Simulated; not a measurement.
# HGe2La, a composed functional: a self-consistent calculation at fixed positions

Program: an electronic-structure code (development build), plane waves with its own PAW datasets. The cell is a crystal's, with a point defect. It was generated, and needn't be a real material.

## Input

Lengths are in Å, energies in eV and positions fractional. Keys for the starting density, mixing and convergence are left out.

```yaml
crystal:
  lattice:
    - [2.13604, 3.692604, 0.003217]
    - [-2.128303, 3.688137, 0.005408]
    - [-0.002589, 0.005883, 5.03754]
  atoms:
    - { symbol: H, position: [0.667316, 0.672327, 0.911147] }
    - { symbol: Ge, position: [0.335492, 0.33028, 0.434036] }
    - { symbol: La, position: [0.998204, 0.999332, 0.00322] }
    - { symbol: Ge, position: [0.655224, 0.673124, 0.553893] }
kpoints:
  mp_grid: { grid: [5, 5, 4], shift: [0.0, 0.0, 0.5] }
magnetization:
  spin_polarized: false
scf:
  occupations: { method: fermi_dirac }
  lower_state_search: "off"
hamiltonian:
  pseudopotentials: { kind: paw }
  xc: { exchange: r2scan, correlation: pbesol }
basis:
  ecutwfc: 500
```

## Result

- Free energy: -14908.9029 eV per cell, -3727.2257 eV per atom (its zero depends on the PAW datasets)
- Energy extrapolated to zero smearing: -14908.8732 eV per cell
- Valence electrons: 40
- k-points at the start of the run: 50
- Spin: not polarised

Electrons near each atom are the smooth valence density's integral over a sphere (radii in Å: H 0.66, Ge 1.40, La 1.40). The spheres may overlap, only waves up to 11 Å⁻¹ are summed, and the values aren't ionic charges.

| Atom | Electrons |
|---|---|
| H 1 | 0.69 |
| Ge 2 | 13.09 |
| La 3 | 8.18 |
| Ge 4 | 13.13 |

Long-wave Fourier components of the smooth valence density, as its integral over the cell times exp(-iG·r), in electrons:

| h k l | d, Å | Re | Im |
|---|---|---|---|
| 0 0 1 | 5.037 | -14.3 | -0.59 |
| 1 0 0 | 3.696 | -6.64 | 0.37 |
| 1 1 0 | 3.690 | -5.65 | -0.74 |
| 0 1 0 | 3.689 | -5.27 | 0.79 |
| 1 1 1 | 2.980 | 18.8 | 0.15 |
| 1 0 1 | 2.980 | 6.91 | 0.60 |
| 1 0 -1 | 2.979 | 19.5 | 0.67 |
| 0 1 1 | 2.979 | 5.53 | 0.42 |
| 1 1 -1 | 2.974 | 5.81 | -0.28 |
| 0 1 -1 | 2.973 | 18.6 | 0.06 |
| 0 0 2 | 2.519 | 15.7 | 1.24 |
| 2 1 0 | 2.133 | 17.6 | 0.75 |
| 1 -1 0 | 2.132 | 17.6 | 0.64 |
| 1 2 0 | 2.129 | 17.6 | 0.11 |

This state isn't known to be the ground state.
